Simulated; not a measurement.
# Y6Er2, PBE: a self-consistent calculation at fixed positions

Program: an electronic-structure code (development build), plane waves with its own PAW datasets. The cell is a known structure type with other elements put in, at an estimated volume. It was generated, and needn't be a real material.

## Input

Lengths are in Å, energies in eV and positions fractional. Keys for the starting density, mixing and convergence are left out.

```yaml
crystal:
  lattice:
    - [4.05001472, 8.10002944, 4.05001472]
    - [4.05001472, 0.0, 4.05001472]
    - [-4.05001472, 0.0, 4.05001472]
  atoms:
    - { symbol: "Y", position: [0.0, 0.5, 0.5] }
    - { symbol: "Y", position: [0.5, 0.5, 0.0] }
    - { symbol: "Y", position: [0.25, 0.25, 0.0] }
    - { symbol: "Y", position: [0.75, 0.25, 0.5] }
    - { symbol: "Y", position: [0.25, 0.75, 0.5] }
    - { symbol: "Y", position: [0.75, 0.75, 0.0] }
    - { symbol: Er, position: [0.0, 0.0, 0.0] }
    - { symbol: Er, position: [0.5, 0.0, 0.5] }
kpoints:
  mp_grid: { grid: [3, 4, 3], shift: [0.0, 0.5, 0.5] }
magnetization:
  spin_polarized: true
scf:
  occupations: { method: fermi_dirac }
hamiltonian:
  pseudopotentials: { kind: paw }
  xc: pbe
basis:
  ecutwfc: 420
```

## Result

- Free energy: -47265.9791 eV per cell, -5908.2474 eV per atom (its zero depends on the PAW datasets)
- Energy extrapolated to zero smearing: -47265.5857 eV per cell
- Valence electrons: 110
- k-points at the start of the run: 18 (the crystal's symmetry wasn't imposed)
- Spin: collinear
- Total spin moment of the cell: about 4.0 μB

Electrons near each atom are the smooth valence density's integral over a sphere (radii in Å: Y 1.40, Er 1.40). The spheres may overlap, only waves up to 11 Å⁻¹ are summed, and the values aren't ionic charges. The spin moments are the program's own, from other spheres that don't overlap.

| Atom | Electrons | Spin moment, μB |
|---|---|---|
| Y 1 | 8.84 | -0.10 |
| Y 2 | 8.84 | -0.10 |
| Y 3 | 8.83 | -0.09 |
| Y 4 | 8.83 | -0.09 |
| Y 5 | 8.83 | -0.09 |
| Y 6 | 8.83 | -0.09 |
| Er 7 | 19.89 | 2.47 |
| Er 8 | 19.89 | 2.47 |

Long-wave Fourier components of the smooth valence density, as its integral over the cell times exp(-iG·r), in electrons:

| h k l | d, Å | Re | Im |
|---|---|---|---|
| 2 1 0 | 4.677 | 20.5 | 0.00 |
| 0 1 0 | 4.677 | 20.5 | 0.00 |
| 1 0 1 | 4.677 | 20.5 | 0.00 |
| 1 0 -1 | 4.677 | 20.5 | 0.00 |
| 1 1 1 | 4.050 | 20.1 | 0.00 |
| 1 1 -1 | 4.050 | 20.1 | 0.00 |
| 2 0 0 | 4.050 | 20.1 | 0.00 |
| 0 0 2 | 2.864 | 57.4 | 0.00 |
| 1 -1 1 | 2.864 | 57.4 | 0.00 |
| 1 -1 -1 | 2.864 | 57.4 | 0.00 |
| 2 2 0 | 2.864 | 57.4 | 0.00 |
| 3 1 1 | 2.864 | 57.4 | 0.00 |
| 3 1 -1 | 2.864 | 57.4 | 0.00 |
| 0 1 2 | 2.442 | 16.9 | 0.00 |

This state isn't known to be the ground state. An open f shell has many self-consistent states, and a run often ends in a higher one.
